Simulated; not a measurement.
# PrAg, a composed functional: a self-consistent calculation at fixed positions

Program: an electronic-structure code (development build), plane waves with its own PAW datasets. The cell is a slab in vacuum. It was generated, and needn't be a real material.

## Input

Lengths are in Å, energies in eV and positions fractional. Keys for the starting density, mixing and convergence are left out.

```yaml
crystal:
  lattice:
    - [3.711614, 0.0, 0.0]
    - [0.087149, 5.275911, 0.0]
    - [0.0, 0.0, 11.664942]
  atoms:
    - { symbol: Pr, position: [0.538585, 0.152478, 0.112393] }
    - { symbol: Ag, position: [0.005434, 0.665258, 0.10652] }
kpoints:
  mp_grid: { grid: [5, 4, 1], shift: [0.0, 0.0, 0.0] }
magnetization:
  spin_polarized: false
scf:
  occupations: { method: gaussian, width: 0.0355 }
  lower_state_search: "off"
hamiltonian:
  pseudopotentials: { kind: paw }
  xc: { exchange: slater, correlation: lda }
basis:
  ecutwfc: 420
```

## Result

- Free energy: -14206.5868 eV per cell, -7103.2934 eV per atom (its zero depends on the PAW datasets)
- Energy extrapolated to zero smearing: -14206.5702 eV per cell
- Valence electrons: 32
- k-points at the start of the run: 11
- Spin: not polarised

Electrons near each atom are the smooth valence density's integral over a sphere (radii in Å: Pr 1.40, Ag 1.40). The spheres may overlap, only waves up to 11 Å⁻¹ are summed, and the values aren't ionic charges.

| Atom | Electrons |
|---|---|
| Pr 1 | 10.36 |
| Ag 2 | 17.99 |

Long-wave Fourier components of the smooth valence density, as its integral over the cell times exp(-iG·r), in electrons:

| h k l | d, Å | Re | Im |
|---|---|---|---|
| 0 0 1 | 11.665 | 23.7 | -19.3 |
| 0 0 2 | 5.832 | 5.50 | -26.5 |
| 0 1 0 | 5.276 | -3.09 | 6.72 |
| 0 1 1 | 4.807 | 1.38 | 7.13 |
| 0 1 -1 | 4.807 | -6.44 | 3.60 |
| 0 1 2 | 3.913 | 5.12 | 4.82 |
| 0 1 -2 | 3.913 | -7.16 | -0.97 |
| 0 0 3 | 3.888 | -10.4 | -20.1 |
| 1 0 0 | 3.711 | 7.73 | 1.18 |
| 1 0 1 | 3.537 | 6.84 | -3.67 |
| 1 0 -1 | 3.537 | 5.35 | 5.38 |
| 1 0 2 | 3.131 | 3.06 | -6.83 |
| 1 0 -2 | 3.131 | 1.08 | 7.08 |
| 0 1 3 | 3.130 | 6.71 | 0.82 |

This state isn't known to be the ground state.
